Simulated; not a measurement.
# Br5, a composed functional: a self-consistent calculation at fixed positions

Program: an electronic-structure code (development build), plane waves with its own PAW datasets. The cell is a crystal's, with a point defect. It was generated, and needn't be a real material.

## Input

Lengths are in Å, energies in eV and positions fractional. Keys for the starting density, mixing and convergence are left out.

```yaml
crystal:
  lattice:
    - [-0.225136, -0.069635, 5.891324]
    - [6.293681, -0.206725, -0.226192]
    - [3.066289, 5.623238, -3.124115]
  atoms:
    - { symbol: Br, position: [0.124464, 0.098556, 0.221665] }
    - { symbol: Br, position: [0.896137, 0.90588, 0.76433] }
    - { symbol: Br, position: [0.402209, 0.323519, 0.797549] }
    - { symbol: Br, position: [0.61569, 0.678992, 0.216893] }
    - { symbol: Br, position: [0.763556, 0.990002, 0.020679] }
kpoints:
  mp_grid: { grid: [4, 3, 3], shift: [0.5, 0.5, 0.0] }
magnetization:
  spin_polarized: false
scf:
  occupations: { method: methfessel_paxton, width: 0.191 }
  lower_state_search: "off"
hamiltonian:
  pseudopotentials: { kind: paw }
  xc: { exchange: { pbe: 0.65, b88: 0.35 }, correlation: pbe }
basis:
  ecutwfc: 420
```

## Result

- Free energy: -13932.8606 eV per cell, -2786.5721 eV per atom (its zero depends on the PAW datasets)
- Energy extrapolated to zero smearing: -13932.8541 eV per cell
- Valence electrons: 35
- k-points at the start of the run: 18
- Spin: not polarised

Electrons near each atom are the smooth valence density's integral over a sphere (radii in Å: Br 1.40). The spheres may overlap, only waves up to 11 Å⁻¹ are summed, and the values aren't ionic charges.

| Atom | Electrons |
|---|---|
| Br 1 | 6.11 |
| Br 2 | 5.98 |
| Br 3 | 5.97 |
| Br 4 | 6.06 |
| Br 5 | 6.30 |

Long-wave Fourier components of the smooth valence density, as its integral over the cell times exp(-iG·r), in electrons:

| h k l | d, Å | Re | Im |
|---|---|---|---|
| 0 0 1 | 5.681 | 9.33 | -0.50 |
| 0 1 0 | 5.654 | 9.29 | 0.26 |
| 0 1 1 | 5.338 | 8.16 | -0.87 |
| 1 0 -1 | 5.279 | -0.78 | 4.13 |
| 1 0 0 | 5.164 | 0.13 | 4.85 |
| 1 -1 -1 | 4.459 | 0.52 | 3.79 |
| 1 1 0 | 4.136 | 0.36 | 4.02 |
| 1 -1 0 | 3.556 | 14.4 | 2.66 |
| 1 -1 -2 | 3.461 | -14.0 | 3.84 |
| 1 1 -1 | 3.450 | 12.9 | 2.30 |
| 0 1 -1 | 3.344 | 0.92 | 0.09 |
| 1 1 1 | 3.246 | -11.9 | 3.90 |
| 1 0 -2 | 3.224 | -1.62 | 3.31 |
| 0 1 2 | 3.148 | 1.89 | -1.53 |

This state isn't known to be the ground state.
